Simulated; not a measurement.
# O2Pa2Br6, a composed functional: a self-consistent calculation at fixed positions

Program: an electronic-structure code (development build), plane waves with its own PAW datasets. The cell matches entry 2106490 of the Crystallography Open Database, at 1.001 times its volume per atom.

## Input

Lengths are in Å, energies in eV and positions fractional. Keys for the starting density, mixing and convergence are left out.

```yaml
crystal:
  lattice:
    - [0.0, 3.871742, 0.0]
    - [8.457121, -1.935871, 0.0]
    - [3.748018, 0.0, -8.550399]
  atoms:
    - { symbol: O, position: [0.731, 0.462, 0.579] }
    - { symbol: O, position: [0.269, 0.538, 0.421] }
    - { symbol: Pa, position: [0.196, 0.392, 0.6849] }
    - { symbol: Pa, position: [0.804, 0.608, 0.3151] }
    - { symbol: Br, position: [0.33, 0.66, 0.7505] }
    - { symbol: Br, position: [0.67, 0.34, 0.2495] }
    - { symbol: Br, position: [0.6169, 0.2338, 0.9341] }
    - { symbol: Br, position: [0.3831, 0.7662, 0.0659] }
    - { symbol: Br, position: [0.0479, 0.0958, 0.6497] }
    - { symbol: Br, position: [0.9521, 0.9042, 0.3503] }
kpoints:
  mp_grid: { grid: [5, 3, 2], shift: [0.0, 0.5, 0.0] }
magnetization:
  spin_polarized: false
scf:
  occupations: { method: cold, width: 0.0278 }
  lower_state_search: "off"
hamiltonian:
  pseudopotentials: { kind: paw }
  xc: { exchange: r2scan, correlation: pbesol }
basis:
  ecutwfc: 500
```

## Result

- Free energy: -45298.9945 eV per cell, -4529.8994 eV per atom (its zero depends on the PAW datasets)
- Energy extrapolated to zero smearing: -45298.9945 eV per cell
- Valence electrons: 80
- k-points at the start of the run: 16
- Spin: not polarised

Electrons near each atom are the smooth valence density's integral over a sphere (radii in Å: O 0.95, Pa 1.40, Br 1.40). The spheres may overlap, only waves up to 11 Å⁻¹ are summed, and the values aren't ionic charges.

| Atom | Electrons |
|---|---|
| O 1 | 5.89 |
| O 2 | 5.89 |
| Pa 3 | 9.81 |
| Pa 4 | 9.81 |
| Br 5 | 6.19 |
| Br 6 | 6.19 |
| Br 7 | 6.15 |
| Br 8 | 6.15 |
| Br 9 | 6.15 |
| Br 10 | 6.15 |

Long-wave Fourier components of the smooth valence density, as its integral over the cell times exp(-iG·r), in electrons:

| h k l | d, Å | Re | Im |
|---|---|---|---|
| 0 0 1 | 8.550 | -14.9 | 0.00 |
| 0 1 0 | 7.746 | -23.1 | 0.00 |
| 0 1 1 | 7.408 | 25.1 | 0.00 |
| 0 1 -1 | 4.852 | -0.56 | 0.00 |
| 0 1 2 | 4.606 | -1.41 | 0.00 |
| 0 0 2 | 4.275 | -10.2 | 0.00 |
| 0 2 1 | 4.222 | -18.7 | 0.00 |
| 0 2 0 | 3.873 | 3.31 | 0.00 |
| 1 0 0 | 3.756 | 0.92 | 0.00 |
| 1 -1 0 | 3.756 | 0.92 | 0.00 |
| 0 2 2 | 3.704 | 7.21 | 0.00 |
| 1 0 1 | 3.569 | 2.18 | 0.00 |
| 1 -1 -1 | 3.569 | 2.18 | 0.00 |
| 1 0 -1 | 3.322 | -19.5 | 0.00 |

This state isn't known to be the ground state.
